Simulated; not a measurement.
# Eu2Si2K2Zn8, PBE: a self-consistent calculation at fixed positions

Program: an electronic-structure code (development build), plane waves with its own PAW datasets. The cell is a known structure type with other elements put in, then strained and with its atoms displaced. It was generated, and needn't be a real material.

## Input

Lengths are in Å, energies in eV and positions fractional. Keys for the starting density, mixing and convergence are left out.

```yaml
crystal:
  lattice:
    - [6.229236, 0.000197, -0.000478]
    - [0.000202, 6.379649, -0.000228]
    - [-2.543154, -0.000363, 7.902671]
  atoms:
    - { symbol: Eu, position: [0.270489, 0.196195, 0.447707] }
    - { symbol: Eu, position: [0.731578, 0.709417, 0.546406] }
    - { symbol: Si, position: [0.719302, 0.187369, 0.322322] }
    - { symbol: Si, position: [0.288494, 0.674771, 0.680474] }
    - { symbol: K, position: [0.223495, 0.180589, 0.933528] }
    - { symbol: K, position: [0.781224, 0.708697, 0.06868] }
    - { symbol: Zn, position: [0.474155, 0.936461, 0.711308] }
    - { symbol: Zn, position: [0.517629, 0.44097, 0.286371] }
    - { symbol: Zn, position: [0.533146, 0.442947, 0.72969] }
    - { symbol: Zn, position: [0.481545, 0.947221, 0.271755] }
    - { symbol: Zn, position: [0.90852, 0.184739, 0.164928] }
    - { symbol: Zn, position: [0.078031, 0.673016, 0.830312] }
    - { symbol: Zn, position: [0.100277, 0.631273, 0.443817] }
    - { symbol: Zn, position: [0.910313, 0.13908, 0.564003] }
kpoints:
  mp_grid: { grid: [3, 3, 3], shift: [0.0, 0.5, 0.5] }
magnetization:
  spin_polarized: false
scf:
  occupations: { method: fermi_dirac }
  lower_state_search: "off"
hamiltonian:
  pseudopotentials: { kind: paw }
  xc: pbe
basis:
  ecutwfc: 420
```

## Result

- Free energy: -48408.4016 eV per cell, -3457.7430 eV per atom (its zero depends on the PAW datasets)
- Energy extrapolated to zero smearing: -48407.5546 eV per cell
- Valence electrons: 156
- k-points at the start of the run: 14
- Spin: not polarised

Electrons near each atom are the smooth valence density's integral over a sphere (radii in Å: Eu 1.40, Si 1.40, K 1.40, Zn 1.40). The spheres may overlap, only waves up to 11 Å⁻¹ are summed, and the values aren't ionic charges.

| Atom | Electrons |
|---|---|
| Eu 1 | 14.96 |
| Eu 2 | 14.96 |
| Si 3 | 4.63 |
| Si 4 | 4.64 |
| K 5 | 7.91 |
| K 6 | 7.92 |
| Zn 7 | 11.57 |
| Zn 8 | 11.53 |
| Zn 9 | 11.45 |
| Zn 10 | 11.50 |
| Zn 11 | 11.47 |
| Zn 12 | 11.42 |
| Zn 13 | 11.55 |
| Zn 14 | 11.51 |

Long-wave Fourier components of the smooth valence density, as its integral over the cell times exp(-iG·r), in electrons:

| h k l | d, Å | Re | Im |
|---|---|---|---|
| 0 0 1 | 7.902 | -35.6 | 0.04 |
| 0 1 0 | 6.380 | 1.07 | 0.02 |
| 1 0 0 | 5.930 | -8.23 | 0.64 |
| 1 0 -1 | 5.646 | -0.10 | -0.32 |
| 0 1 -1 | 4.964 | 17.8 | 5.39 |
| 0 1 1 | 4.964 | -17.4 | -6.16 |
| 1 1 0 | 4.343 | -13.1 | -3.78 |
| 1 -1 0 | 4.343 | 11.4 | -3.40 |
| 1 1 -1 | 4.228 | 11.0 | -0.68 |
| 1 -1 -1 | 4.228 | -12.6 | -0.71 |
| 1 0 1 | 4.169 | 11.3 | 2.00 |
| 0 0 2 | 3.951 | -6.67 | -0.42 |
| 1 0 -2 | 3.883 | 2.97 | 0.10 |
| 1 -1 1 | 3.490 | 1.25 | -3.33 |

This state isn't known to be the ground state.
